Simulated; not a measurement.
# V4Co4Ga4, PBE: a self-consistent calculation at fixed positions

Program: an electronic-structure code (development build), plane waves with its own PAW datasets. The cell is a known structure type with other elements put in, then strained and with its atoms displaced. It was generated, and needn't be a real material.

## Input

Lengths are in Å, energies in eV and positions fractional. Keys for the starting density, mixing and convergence are left out.

```yaml
crystal:
  lattice:
    - [6.192337, -0.064537, -0.054383]
    - [-0.038985, 3.68162, -0.085775]
    - [-0.062626, -0.163518, 7.305993]
  atoms:
    - { symbol: V, position: [0.022434, 0.253577, 0.83677] }
    - { symbol: V, position: [0.491387, 0.766148, 0.324834] }
    - { symbol: V, position: [0.534112, 0.24769, 0.686129] }
    - { symbol: V, position: [0.985449, 0.752494, 0.177891] }
    - { symbol: Co, position: [0.14655, 0.249214, 0.437321] }
    - { symbol: Co, position: [0.349894, 0.767372, 0.943942] }
    - { symbol: Co, position: [0.646943, 0.232746, 0.050014] }
    - { symbol: Co, position: [0.851997, 0.756552, 0.555839] }
    - { symbol: Ga, position: [0.263256, 0.261211, 0.131884] }
    - { symbol: Ga, position: [0.232429, 0.774756, 0.622006] }
    - { symbol: Ga, position: [0.748825, 0.216937, 0.388152] }
    - { symbol: Ga, position: [0.725218, 0.764658, 0.874176] }
kpoints:
  mp_grid: { grid: [3, 5, 3], shift: [0.5, 0.5, 0.5] }
magnetization:
  spin_polarized: false
scf:
  occupations: { method: fermi_dirac }
  lower_state_search: "off"
hamiltonian:
  pseudopotentials: { kind: paw }
  xc: pbe
basis:
  ecutwfc: 420
```

## Result

- Free energy: -47286.1904 eV per cell, -3940.5159 eV per atom (its zero depends on the PAW datasets)
- Energy extrapolated to zero smearing: -47285.9222 eV per cell
- Valence electrons: 172
- k-points at the start of the run: 23
- Spin: not polarised

Electrons near each atom are the smooth valence density's integral over a sphere (radii in Å: V 1.40, Co 1.39, Ga 1.40). The spheres may overlap, only waves up to 11 Å⁻¹ are summed, and the values aren't ionic charges.

| Atom | Electrons |
|---|---|
| V 1 | 11.99 |
| V 2 | 12.05 |
| V 3 | 12.08 |
| V 4 | 11.98 |
| Co 5 | 16.83 |
| Co 6 | 16.89 |
| Co 7 | 16.94 |
| Co 8 | 16.92 |
| Ga 9 | 12.66 |
| Ga 10 | 12.55 |
| Ga 11 | 12.72 |
| Ga 12 | 12.74 |

Long-wave Fourier components of the smooth valence density, as its integral over the cell times exp(-iG·r), in electrons:

| h k l | d, Å | Re | Im |
|---|---|---|---|
| 0 0 1 | 7.299 | 0.52 | 0.01 |
| 1 0 0 | 6.191 | -1.28 | 1.14 |
| 1 0 -1 | 4.764 | -14.8 | -0.65 |
| 1 0 1 | 4.680 | -19.5 | -2.45 |
| 0 1 0 | 3.678 | 8.60 | 0.01 |
| 0 0 2 | 3.650 | 20.8 | 3.41 |
| 0 1 -1 | 3.347 | 12.3 | -1.15 |
| 0 1 1 | 3.226 | -13.8 | -0.91 |
| 1 -1 0 | 3.192 | -2.50 | 1.97 |
| 1 0 -2 | 3.169 | 8.00 | 3.68 |
| 1 1 0 | 3.132 | -2.18 | 2.82 |
| 1 0 2 | 3.119 | -5.65 | 0.34 |
| 2 0 0 | 3.095 | -18.2 | -7.17 |
| 1 -1 1 | 2.958 | -9.26 | -0.71 |

This state isn't known to be the ground state.
